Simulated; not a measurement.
# Pd4Sb4Te4, r2SCAN: a self-consistent calculation at fixed positions

Program: an electronic-structure code (development build), plane waves with its own PAW datasets. The cell is a slab in vacuum. It was generated, and needn't be a real material.

## Input

Lengths are in Å, energies in eV and positions fractional. Keys for the starting density, mixing and convergence are left out.

```yaml
crystal:
  lattice:
    - [6.269482, 0.0, 0.0]
    - [0.226974, -6.353723, 0.0]
    - [0.0, 0.0, 16.769205]
  atoms:
    - { symbol: Pd, position: [0.998506, 0.032252, 0.158655] }
    - { symbol: Pd, position: [0.996651, 0.516933, 0.354439] }
    - { symbol: Pd, position: [0.520618, 0.528601, 0.167996] }
    - { symbol: Pd, position: [0.49562, 0.038367, 0.348303] }
    - { symbol: Sb, position: [0.655414, 0.643113, 0.015138] }
    - { symbol: Sb, position: [0.373255, 0.868678, 0.213865] }
    - { symbol: Sb, position: [0.88944, 0.144355, 0.311726] }
    - { symbol: Sb, position: [0.135426, 0.382965, 0.120326] }
    - { symbol: Te, position: [0.379805, 0.389948, 0.297311] }
    - { symbol: Te, position: [0.629129, 0.120737, 0.106298] }
    - { symbol: Te, position: [0.13219, 0.878226, 0.016041] }
    - { symbol: Te, position: [0.878403, 0.641584, 0.200669] }
kpoints:
  mp_grid: { grid: [3, 3, 1], shift: [0.0, 0.5, 0.0] }
magnetization:
  spin_polarized: false
scf:
  occupations: { method: fermi_dirac }
  lower_state_search: "off"
hamiltonian:
  pseudopotentials: { kind: paw }
  xc: r2scan
basis:
  ecutwfc: 500
```

## Result

- Free energy: -81916.0073 eV per cell, -6826.3339 eV per atom (its zero depends on the PAW datasets)
- Energy extrapolated to zero smearing: -81915.9172 eV per cell
- Valence electrons: 196
- k-points at the start of the run: 5
- Spin: not polarised

Electrons near each atom are the smooth valence density's integral over a sphere (radii in Å: Pd 1.40, Sb 1.40, Te 1.40). The spheres may overlap, only waves up to 11 Å⁻¹ are summed, and the values aren't ionic charges.

| Atom | Electrons |
|---|---|
| Pd 1 | 17.61 |
| Pd 2 | 17.20 |
| Pd 3 | 17.73 |
| Pd 4 | 17.33 |
| Sb 5 | 12.83 |
| Sb 6 | 13.17 |
| Sb 7 | 13.02 |
| Sb 8 | 13.16 |
| Te 9 | 14.21 |
| Te 10 | 14.12 |
| Te 11 | 13.98 |
| Te 12 | 14.29 |

Long-wave Fourier components of the smooth valence density, as the integral over the cell of the density times exp(-iG·r), in electrons:

| h k l | d, Å | Re | Im |
|---|---|---|---|
| 0 0 1 | 16.769 | 48.5 | -139 |
| 0 0 2 | 8.385 | -39.8 | -27.8 |
| 0 1 0 | 6.354 | -0.61 | 0.16 |
| 1 0 0 | 6.266 | 2.11 | 1.98 |
| 0 1 1 | 5.941 | -6.41 | 21.4 |
| 0 1 -1 | 5.941 | 14.0 | 15.2 |
| 1 0 1 | 5.869 | 1.52 | 3.11 |
| 1 0 -1 | 5.869 | 1.31 | 2.53 |
| 0 0 3 | 5.590 | 13.0 | -10.5 |
| 0 1 2 | 5.064 | 15.6 | 12.3 |
| 0 1 -2 | 5.064 | -3.13 | 15.0 |
| 1 0 2 | 5.019 | 7.03 | 2.51 |
| 1 0 -2 | 5.019 | 1.30 | 4.09 |
| 1 1 0 | 4.543 | -1.88 | -1.24 |

This state isn't known to be the ground state.
